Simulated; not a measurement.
# Sc4, r2SCAN: a self-consistent calculation at fixed positions

Program: an electronic-structure code (development build), plane waves with its own PAW datasets. The cell is strained, with displaced atoms. It was generated, and needn't be a real material.

## Input

Lengths are in Å, energies in eV and positions fractional. Keys for the starting density, mixing and convergence are left out.

```yaml
crystal:
  lattice:
    - [4.969459, 2.968544, 0.062242]
    - [-1.625776, 2.915351, -0.072178]
    - [3.405182, -0.044688, 5.330691]
  atoms:
    - { symbol: Sc, position: [0.050175, 0.683465, 0.242375] }
    - { symbol: Sc, position: [0.571736, 0.17131, 0.29616] }
    - { symbol: Sc, position: [0.526948, 0.779346, 0.746471] }
    - { symbol: Sc, position: [0.970209, 0.332235, 0.721654] }
kpoints:
  mp_grid: { grid: [4, 6, 4], shift: [0.5, 0.5, 0.0] }
magnetization:
  spin_polarized: false
scf:
  occupations: { method: cold, width: 0.0156 }
  lower_state_search: "off"
hamiltonian:
  pseudopotentials: { kind: paw }
  xc: r2scan
basis:
  ecutwfc: 500
```

## Result

- Free energy: -8561.5684 eV per cell, -2140.3921 eV per atom (its zero depends on the PAW datasets)
- Energy extrapolated to zero smearing: -8561.5685 eV per cell
- Valence electrons: 44
- k-points at the start of the run: 48
- Spin: not polarised

Electrons near each atom are the smooth valence density's integral over a sphere (radii in Å: Sc 1.40). The spheres may overlap, only waves up to 11 Å⁻¹ are summed, and the values aren't ionic charges.

| Atom | Electrons |
|---|---|
| Sc 1 | 9.44 |
| Sc 2 | 9.44 |
| Sc 3 | 9.49 |
| Sc 4 | 9.45 |

Long-wave Fourier components of the smooth valence density, as its integral over the cell times exp(-iG·r), in electrons:

| h k l | d, Å | Re | Im |
|---|---|---|---|
| 0 0 1 | 5.259 | -3.95 | 0.25 |
| 1 0 1 | 5.118 | -0.82 | -2.49 |
| 1 0 0 | 5.021 | 0.42 | 4.27 |
| 0 1 -1 | 3.219 | -0.09 | 5.04 |
| 0 1 0 | 3.139 | -1.55 | 0.96 |
| 1 0 2 | 3.029 | -2.03 | -7.94 |
| 1 0 -1 | 2.969 | 2.37 | -0.53 |
| 1 1 0 | 2.928 | -5.03 | 0.68 |
| 2 0 1 | 2.893 | -10.2 | 3.58 |
| 1 -1 1 | 2.851 | -16.2 | 4.57 |
| 0 0 2 | 2.629 | -20.9 | 0.33 |
| 1 1 -1 | 2.588 | -20.3 | 2.55 |
| 1 -1 2 | 2.559 | 13.6 | -3.43 |
| 2 0 2 | 2.559 | -14.3 | 6.08 |

This state isn't known to be the ground state.
